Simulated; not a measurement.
# P2ZrH2O6, r2SCAN: a self-consistent calculation at fixed positions

Program: an electronic-structure code (development build), plane waves with its own PAW datasets. The cell is strained, with displaced atoms. It was generated, and needn't be a real material.

## Input

Lengths are in Å, energies in eV and positions fractional. Keys for the starting density, mixing and convergence are left out.

```yaml
crystal:
  lattice:
    - [5.250935, 0.099093, -0.01802]
    - [-2.539651, 4.692384, -0.003743]
    - [-0.018555, -0.015163, 5.754764]
  atoms:
    - { symbol: P, position: [0.336957, 0.668701, 0.29439] }
    - { symbol: P, position: [0.670328, 0.338364, 0.710929] }
    - { symbol: Zr, position: [0.98772, 0.993752, 0.003673] }
    - { symbol: H, position: [0.339262, 0.664271, 0.557442] }
    - { symbol: H, position: [0.664948, 0.330778, 0.448811] }
    - { symbol: O, position: [0.181118, 0.823931, 0.21235] }
    - { symbol: O, position: [0.182423, 0.356765, 0.217179] }
    - { symbol: O, position: [0.636844, 0.819651, 0.208634] }
    - { symbol: O, position: [0.823396, 0.17714, 0.79237] }
    - { symbol: O, position: [0.832389, 0.646964, 0.796915] }
    - { symbol: O, position: [0.364999, 0.179426, 0.794803] }
kpoints:
  mp_grid: { grid: [4, 4, 3], shift: [0.5, 0.0, 0.5] }
magnetization:
  spin_polarized: false
scf:
  occupations: { method: fermi_dirac }
  lower_state_search: "off"
hamiltonian:
  pseudopotentials: { kind: paw }
  xc: r2scan
basis:
  ecutwfc: 500
```

## Result

- Free energy: -9165.9175 eV per cell, -833.2652 eV per atom (its zero depends on the PAW datasets)
- Energy extrapolated to zero smearing: -9165.9175 eV per cell
- Valence electrons: 60
- k-points at the start of the run: 24
- Spin: not polarised

Electrons near each atom are the smooth valence density's integral over a sphere (radii in Å: P 1.39, Zr 1.40, H 0.66, O 0.95). The spheres may overlap, only waves up to 11 Å⁻¹ are summed, and the values aren't ionic charges.

| Atom | Electrons |
|---|---|
| P 1 | 9.05 |
| P 2 | 8.84 |
| Zr 3 | 10.36 |
| H 4 | 0.70 |
| H 5 | 0.70 |
| O 6 | 6.04 |
| O 7 | 5.94 |
| O 8 | 6.03 |
| O 9 | 6.04 |
| O 10 | 5.96 |
| O 11 | 5.97 |

Long-wave Fourier components of the smooth valence density, as the integral over the cell of the density times exp(-iG·r), in electrons:

| h k l | d, Å | Re | Im |
|---|---|---|---|
| 0 0 1 | 5.755 | 14.3 | -0.35 |
| 0 1 0 | 4.739 | 7.37 | 0.43 |
| 1 0 0 | 4.665 | 6.99 | 0.40 |
| 1 -1 0 | 4.521 | 6.89 | 0.20 |
| 0 1 -1 | 3.668 | -4.03 | 0.47 |
| 0 1 1 | 3.649 | 21.9 | 0.23 |
| 1 0 -1 | 3.639 | 21.9 | 0.64 |
| 1 0 1 | 3.609 | -4.60 | 1.25 |
| 1 -1 -1 | 3.561 | -4.36 | 0.29 |
| 1 -1 1 | 3.550 | 21.5 | -0.71 |
| 0 0 2 | 2.877 | -18.6 | 0.85 |
| 1 1 0 | 2.752 | 0.78 | 0.89 |
| 1 -2 0 | 2.664 | 0.48 | 0.15 |
| 2 -1 0 | 2.624 | 0.52 | 0.14 |

This state isn't known to be the ground state.
